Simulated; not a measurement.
# Lu2Bi4F8Br2Mg4Na4Sb4, r2SCAN: a self-consistent calculation at fixed positions

Program: an electronic-structure code (development build), plane waves with its own PAW datasets. The cell is a stack of two films. It was generated, and needn't be a real material.

## Input

Lengths are in Å, energies in eV and positions fractional. Keys for the starting density, mixing and convergence are left out.

```yaml
crystal:
  lattice:
    - [4.365852, 0.043621, -0.045214]
    - [0.086262, 8.596413, -0.129456]
    - [-0.185375, -0.268394, 17.579401]
  atoms:
    - { symbol: Lu, position: [0.892798, 0.512713, 0.06362] }
    - { symbol: Lu, position: [0.866141, 0.512137, 0.281526] }
    - { symbol: Bi, position: [0.385649, 0.250507, 0.171301] }
    - { symbol: Bi, position: [0.392195, 0.241485, 0.393299] }
    - { symbol: Bi, position: [0.38244, 0.806196, 0.174083] }
    - { symbol: Bi, position: [0.385519, 0.783082, 0.39482] }
    - { symbol: F, position: [0.383872, 0.389048, 0.053793] }
    - { symbol: F, position: [0.383728, 0.360405, 0.281119] }
    - { symbol: F, position: [0.895981, 0.369899, 0.176143] }
    - { symbol: F, position: [0.864995, 0.36454, 0.399085] }
    - { symbol: F, position: [0.402782, 0.662286, 0.056047] }
    - { symbol: F, position: [0.43484, 0.670467, 0.281519] }
    - { symbol: F, position: [0.883286, 0.651415, 0.172061] }
    - { symbol: F, position: [0.884682, 0.664583, 0.390927] }
    - { symbol: Br, position: [0.875542, 0.013784, 0.05274] }
    - { symbol: Br, position: [0.898201, 0.002574, 0.283589] }
    - { symbol: Mg, position: [0.652358, 0.678666, 0.661423] }
    - { symbol: Mg, position: [0.659595, 0.684666, 0.917259] }
    - { symbol: Mg, position: [0.154604, 0.681582, 0.532158] }
    - { symbol: Mg, position: [0.151687, 0.690428, 0.789147] }
    - { symbol: Na, position: [0.638927, 0.305498, 0.529549] }
    - { symbol: Na, position: [0.647599, 0.32318, 0.78834] }
    - { symbol: Na, position: [0.145288, 0.040546, 0.654847] }
    - { symbol: Na, position: [0.158537, 0.031534, 0.914758] }
    - { symbol: Sb, position: [0.65034, 0.911983, 0.526593] }
    - { symbol: Sb, position: [0.666747, 0.906714, 0.796253] }
    - { symbol: Sb, position: [0.169438, 0.45729, 0.653593] }
    - { symbol: Sb, position: [0.172204, 0.458531, 0.920835] }
kpoints:
  mp_grid: { grid: [4, 2, 1], shift: [0.5, 0.5, 0.5] }
magnetization:
  spin_polarized: false
scf:
  occupations: { method: fermi_dirac, width: 0.0188 }
  lower_state_search: "off"
hamiltonian:
  pseudopotentials: { kind: paw }
  xc: r2scan
basis:
  ecutwfc: 500
```

## Result

- Free energy: -130862.1811 eV per cell, -4673.6493 eV per atom (its zero depends on the PAW datasets)
- Energy extrapolated to zero smearing: -130862.1706 eV per cell
- Valence electrons: 316
- k-points at the start of the run: 4
- Spin: not polarised

Electrons near each atom are the smooth valence density's integral over a sphere (radii in Å: Lu 1.40, Bi 1.40, F 0.96, Br 1.40, Mg 1.40, Na 1.40, Sb 1.40). The spheres may overlap, only waves up to 11 Å⁻¹ are summed, and the values aren't ionic charges.

| Atom | Electrons |
|---|---|
| Lu 1 | 22.72 |
| Lu 2 | 22.68 |
| Bi 3 | 12.74 |
| Bi 4 | 12.76 |
| Bi 5 | 12.61 |
| Bi 6 | 12.85 |
| F 7 | 6.73 |
| F 8 | 6.79 |
| F 9 | 6.79 |
| F 10 | 6.71 |
| F 11 | 6.71 |
| F 12 | 6.79 |
| F 13 | 6.77 |
| F 14 | 6.74 |
| Br 15 | 6.06 |
| Br 16 | 6.01 |
| Mg 17 | 8.87 |
| Mg 18 | 8.84 |
| Mg 19 | 8.88 |
| Mg 20 | 8.89 |
| Na 21 | 8.32 |
| Na 22 | 8.16 |
| Na 23 | 8.17 |
| Na 24 | 8.22 |
| Sb 25 | 13.20 |
| Sb 26 | 13.22 |
| Sb 27 | 13.19 |
| Sb 28 | 13.22 |

Long-wave Fourier components of the smooth valence density, as its integral over the cell times exp(-iG·r), in electrons:

| h k l | d, Å | Re | Im |
|---|---|---|---|
| 0 0 1 | 17.571 | 5.58 | -43.2 |
| 0 0 2 | 8.785 | -14.8 | -3.82 |
| 0 1 0 | 8.592 | -67.4 | 28.1 |
| 0 1 -1 | 7.812 | -13.0 | -34.9 |
| 0 1 1 | 7.629 | -33.4 | 31.0 |
| 0 1 -2 | 6.237 | 7.68 | -11.3 |
| 0 1 2 | 6.053 | 3.04 | 9.79 |
| 0 0 3 | 5.857 | 1.99 | -2.81 |
| 0 1 -3 | 4.909 | -34.8 | -3.93 |
| 0 1 3 | 4.773 | -35.6 | -8.22 |
| 0 0 4 | 4.393 | -11.2 | -14.6 |
| 1 0 0 | 4.364 | 0.28 | 6.79 |
| 0 2 0 | 4.296 | 9.04 | 17.8 |
| 1 0 -1 | 4.256 | 8.71 | -2.42 |

This state isn't known to be the ground state.
